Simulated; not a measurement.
# Te4Th4O4, r2SCAN: a self-consistent calculation at fixed positions

Program: an electronic-structure code (development build), plane waves with its own PAW datasets. The cell is strained, with displaced atoms. It was generated, and needn't be a real material.

## Input

Lengths are in Å, energies in eV and positions fractional. Keys for the starting density, mixing and convergence are left out.

```yaml
crystal:
  lattice:
    - [8.231449, 0.052472, 0.021506]
    - [0.026236, 4.18057, -0.081125]
    - [0.019687, -0.148533, 7.531709]
  atoms:
    - { symbol: Te, position: [0.132434, 0.230183, 0.62774] }
    - { symbol: Te, position: [0.613716, 0.244259, 0.630954] }
    - { symbol: Te, position: [0.381139, 0.749666, 0.352692] }
    - { symbol: Te, position: [0.853887, 0.752317, 0.356677] }
    - { symbol: Th, position: [0.13345, 0.251617, 0.155207] }
    - { symbol: Th, position: [0.633483, 0.217752, 0.175341] }
    - { symbol: Th, position: [0.394496, 0.748311, 0.824383] }
    - { symbol: Th, position: [0.891143, 0.771176, 0.810372] }
    - { symbol: O, position: [0.382532, 0.266072, 0.011379] }
    - { symbol: O, position: [0.870153, 0.261077, 0.982866] }
    - { symbol: O, position: [0.134818, 0.781163, 0.999784] }
    - { symbol: O, position: [0.622211, 0.732982, 0.001847] }
kpoints:
  mp_grid: { grid: [3, 4, 3], shift: [0.5, 0.0, 0.0] }
magnetization:
  spin_polarized: false
scf:
  occupations: { method: fermi_dirac }
  lower_state_search: "off"
hamiltonian:
  pseudopotentials: { kind: paw }
  xc: r2scan
basis:
  ecutwfc: 500
```

## Result

- Free energy: -83255.0729 eV per cell, -6937.9227 eV per atom (its zero depends on the PAW datasets)
- Energy extrapolated to zero smearing: -83255.0716 eV per cell
- Valence electrons: 136
- k-points at the start of the run: 19
- Spin: not polarised

Electrons near each atom are the smooth valence density's integral over a sphere (radii in Å: Te 1.40, Th 1.40, O 0.95). The spheres may overlap, only waves up to 11 Å⁻¹ are summed, and the values aren't ionic charges.

| Atom | Electrons |
|---|---|
| Te 1 | 14.29 |
| Te 2 | 14.32 |
| Te 3 | 14.31 |
| Te 4 | 14.33 |
| Th 5 | 8.52 |
| Th 6 | 8.54 |
| Th 7 | 8.51 |
| Th 8 | 8.45 |
| O 9 | 5.75 |
| O 10 | 5.73 |
| O 11 | 5.76 |
| O 12 | 5.74 |

Long-wave Fourier components of the smooth valence density, as its integral over the cell times exp(-iG·r), in electrons:

| h k l | d, Å | Re | Im |
|---|---|---|---|
| 1 0 0 | 8.231 | -3.91 | 0.64 |
| 0 0 1 | 7.527 | 2.96 | -0.81 |
| 1 0 1 | 5.570 | 2.08 | 0.58 |
| 1 0 -1 | 5.539 | -0.36 | -3.05 |
| 0 1 0 | 4.178 | 3.61 | 0.06 |
| 2 0 0 | 4.115 | -0.45 | -0.51 |
| 0 0 2 | 3.764 | 0.24 | -1.82 |
| 1 1 0 | 3.745 | 0.01 | -1.00 |
| 0 1 -1 | 3.715 | -15.9 | -0.35 |
| 1 -1 0 | 3.706 | 3.52 | 0.43 |
| 2 0 1 | 3.619 | 15.4 | 5.71 |
| 2 0 -1 | 3.603 | -13.3 | -4.36 |
| 0 1 1 | 3.594 | 14.0 | 1.40 |
| 1 0 2 | 3.430 | -2.71 | -1.43 |

This state isn't known to be the ground state.
